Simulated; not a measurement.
# Pd3Pr, PBE: a self-consistent calculation at fixed positions

Program: an electronic-structure code (development build), plane waves with its own PAW datasets. The cell matches entry 1540759 of the Crystallography Open Database, at 0.967 times its volume per atom.

## Input

Lengths are in Å, energies in eV and positions fractional. Keys for the starting density, mixing and convergence are left out.

```yaml
crystal:
  lattice:
    - [4.09943508, 0.0, 0.0]
    - [0.0, 4.09943508, 0.0]
    - [0.0, 0.0, 4.09943508]
  atoms:
    - { symbol: Pd, position: [0.0, 0.5, 0.5], spin: 1, spin_axis: [0.0, 0.0, 1.0] }
    - { symbol: Pd, position: [0.5, 0.0, 0.5], spin: -1, spin_axis: [0.0, 0.0, 1.0] }
    - { symbol: Pd, position: [0.5, 0.5, 0.0], spin: 1, spin_axis: [0.0, 0.0, 1.0] }
    - { symbol: Pr, position: [0.0, 0.0, 0.0], spin: -2, spin_axis: [0.0, 0.0, 1.0] }
kpoints:
  mp_grid: { grid: [5, 5, 5], shift: [0.5, 0.5, 0.5] }
magnetization:
  noncollinear: true
  spin_orbit: false
scf:
  occupations: { method: fermi_dirac }
hamiltonian:
  pseudopotentials: { kind: paw }
  xc: pbe
basis:
  ecutwfc: 420
```

## Result

- Free energy: -27856.1700 eV per cell, -6964.0425 eV per atom (its zero depends on the PAW datasets)
- Energy extrapolated to zero smearing: -27856.0560 eV per cell
- Valence electrons: 67
- k-points at the start of the run: 125 (the crystal's symmetry wasn't imposed)
- Spin: spinor wavefunctions
- Total spin moment of the cell: about (0.0, 0.0, -1.7) μB

Electrons near each atom are the smooth valence density's integral over a sphere (radii in Å: Pd 1.40, Pr 1.40). The spheres may overlap, only waves up to 11 Å⁻¹ are summed, and the values aren't ionic charges. The spin moments are the program's own, under a smooth weight round each atom that overlaps its neighbours', so an atom can show some of a neighbour's spin and they needn't add up to the total.

| Atom | Electrons | Spin moment (x, y, z), μB |
|---|---|---|
| Pd 1 | 17.37 | 0.00, 0.00, 0.03 |
| Pd 2 | 17.37 | 0.00, 0.00, 0.03 |
| Pd 3 | 17.37 | 0.00, 0.00, 0.03 |
| Pr 4 | 10.66 | 0.00, 0.00, -1.64 |

Long-wave Fourier components of the smooth valence density, as its integral over the cell times exp(-iG·r), in electrons:

| h k l | d, Å | Re | Im |
|---|---|---|---|
| 0 0 1 | 4.099 | -6.15 | 0.00 |
| 0 1 0 | 4.099 | -6.15 | 0.00 |
| 1 0 0 | 4.099 | -6.15 | 0.00 |
| 0 1 1 | 2.899 | -6.00 | 0.00 |
| 0 1 -1 | 2.899 | -6.00 | 0.00 |
| 1 0 1 | 2.899 | -6.00 | 0.00 |
| 1 0 -1 | 2.899 | -6.00 | 0.00 |
| 1 1 0 | 2.899 | -6.00 | 0.00 |
| 1 -1 0 | 2.899 | -6.00 | 0.00 |
| 1 1 1 | 2.367 | 31.4 | 0.00 |
| 1 1 -1 | 2.367 | 31.4 | 0.00 |
| 1 -1 1 | 2.367 | 31.4 | 0.00 |
| 1 -1 -1 | 2.367 | 31.4 | 0.00 |
| 0 0 2 | 2.050 | 25.6 | 0.00 |

This state isn't known to be the ground state. An open f shell has many self-consistent states, and a run often ends in a higher one.
